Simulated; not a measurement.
# Zr2Mo4, r2SCAN: a self-consistent calculation at fixed positions

Program: an electronic-structure code (development build), plane waves with its own PAW datasets. The cell is disordered. It was generated, and needn't be a real material.

## Input

Lengths are in Å, energies in eV and positions fractional. Keys for the starting density, mixing and convergence are left out.

```yaml
crystal:
  lattice:
    - [4.892589, -0.031288, -0.447722]
    - [0.028111, 5.25183, 0.150318]
    - [-0.131749, 0.373009, 4.667231]
  atoms:
    - { symbol: Zr, position: [0.891311, 0.622358, 0.019119] }
    - { symbol: Zr, position: [0.168247, 0.995069, 0.325054] }
    - { symbol: Mo, position: [0.036432, 0.410338, 0.567885] }
    - { symbol: Mo, position: [0.380296, 0.81211, 0.869321] }
    - { symbol: Mo, position: [0.460644, 0.297619, 0.95903] }
    - { symbol: Mo, position: [0.520726, 0.572623, 0.42588] }
kpoints:
  mp_grid: { grid: [4, 4, 4], shift: [0.5, 0.5, 0.0] }
magnetization:
  spin_polarized: false
scf:
  occupations: { method: fermi_dirac }
  lower_state_search: "off"
hamiltonian:
  pseudopotentials: { kind: paw }
  xc: r2scan
basis:
  ecutwfc: 500
```

## Result

- Free energy: -28254.8055 eV per cell, -4709.1342 eV per atom (its zero depends on the PAW datasets)
- Energy extrapolated to zero smearing: -28254.7007 eV per cell
- Valence electrons: 80
- k-points at the start of the run: 32
- Spin: not polarised

Electrons near each atom are the smooth valence density's integral over a sphere (radii in Å: Zr 1.40, Mo 1.40). The spheres may overlap, only waves up to 11 Å⁻¹ are summed, and the values aren't ionic charges.

| Atom | Electrons |
|---|---|
| Zr 1 | 10.46 |
| Zr 2 | 10.28 |
| Mo 3 | 12.89 |
| Mo 4 | 12.98 |
| Mo 5 | 12.79 |
| Mo 6 | 12.84 |

Long-wave Fourier components of the smooth valence density, as the integral over the cell of the density times exp(-iG·r), in electrons:

| h k l | d, Å | Re | Im |
|---|---|---|---|
| 0 1 0 | 5.223 | -16.2 | 5.37 |
| 1 0 0 | 4.878 | -7.61 | -13.5 |
| 0 0 1 | 4.623 | 3.02 | 1.49 |
| 0 1 1 | 3.664 | 6.46 | -0.40 |
| 1 1 0 | 3.582 | -0.82 | -12.9 |
| 1 0 -1 | 3.576 | -10.6 | 4.83 |
| 1 -1 0 | 3.548 | 1.00 | -7.92 |
| 0 1 -1 | 3.289 | 4.81 | 5.86 |
| 1 0 1 | 3.171 | -6.86 | -1.31 |
| 1 -1 -1 | 3.062 | 2.87 | -2.99 |
| 1 1 -1 | 2.850 | -1.85 | 16.1 |
| 1 1 1 | 2.813 | -5.56 | 5.09 |
| 1 -1 1 | 2.619 | -9.73 | -22.7 |
| 0 2 0 | 2.612 | 1.95 | 4.32 |

This state isn't known to be the ground state.
